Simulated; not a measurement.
# Cs2Sb2O4, PBE: a self-consistent calculation at fixed positions

Program: an electronic-structure code (development build), plane waves with its own PAW datasets. The cell is a slab in vacuum. It was generated, and needn't be a real material.

## Input

Lengths are in Å, energies in eV and positions fractional. Keys for the starting density, mixing and convergence are left out.

```yaml
crystal:
  lattice:
    - [6.393752, 0.0, 0.0]
    - [1.864809, 5.378784, 0.0]
    - [0.0, 0.0, 15.820055]
  atoms:
    - { symbol: Cs, position: [0.118478, 0.098587, 0.233761] }
    - { symbol: Cs, position: [0.529823, 0.413516, 0.126468] }
    - { symbol: Sb, position: [0.92131, 0.783525, 0.03691] }
    - { symbol: Sb, position: [0.754367, 0.722941, 0.314357] }
    - { symbol: O, position: [0.586689, 0.106466, 0.282121] }
    - { symbol: O, position: [0.159384, 0.850217, 0.042701] }
    - { symbol: O, position: [0.060228, 0.41635, 0.067779] }
    - { symbol: O, position: [0.496788, 0.627303, 0.306823] }
kpoints:
  mp_grid: { grid: [3, 4, 1], shift: [0.0, 0.0, 0.0] }
magnetization:
  spin_polarized: false
scf:
  occupations: { method: fermi_dirac }
  lower_state_search: "off"
hamiltonian:
  pseudopotentials: { kind: paw }
  xc: pbe
basis:
  ecutwfc: 420
```

## Result

- Free energy: -26576.7211 eV per cell, -3322.0901 eV per atom (its zero depends on the PAW datasets)
- Energy extrapolated to zero smearing: -26576.7173 eV per cell
- Valence electrons: 72
- k-points at the start of the run: 7
- Spin: not polarised

Electrons near each atom are the smooth valence density's integral over a sphere (radii in Å: Cs 1.40, Sb 1.40, O 0.95). The spheres may overlap, only waves up to 11 Å⁻¹ are summed, and the values aren't ionic charges.

| Atom | Electrons |
|---|---|
| Cs 1 | 6.69 |
| Cs 2 | 6.69 |
| Sb 3 | 13.85 |
| Sb 4 | 13.19 |
| O 5 | 5.44 |
| O 6 | 5.78 |
| O 7 | 5.50 |
| O 8 | 5.56 |

Long-wave Fourier components of the smooth valence density, as the integral over the cell of the density times exp(-iG·r), in electrons:

| h k l | d, Å | Re | Im |
|---|---|---|---|
| 0 0 1 | 15.820 | 23.3 | -46.9 |
| 0 0 2 | 7.910 | -5.51 | -6.47 |
| 1 0 0 | 6.041 | 7.50 | 11.2 |
| 1 0 1 | 5.644 | 27.4 | -1.73 |
| 1 0 -1 | 5.644 | 7.46 | -10.1 |
| 0 1 0 | 5.379 | -0.85 | 19.2 |
| 0 0 3 | 5.273 | 28.3 | -4.11 |
| 0 1 1 | 5.093 | 7.69 | 5.91 |
| 0 1 -1 | 5.093 | -8.75 | 4.66 |
| 1 1 0 | 4.891 | -6.33 | 6.10 |
| 1 0 2 | 4.801 | 8.92 | -18.0 |
| 1 0 -2 | 4.801 | 30.0 | 3.27 |
| 1 1 1 | 4.673 | 2.42 | 16.6 |
| 1 1 -1 | 4.673 | 6.10 | 5.83 |

This state isn't known to be the ground state.
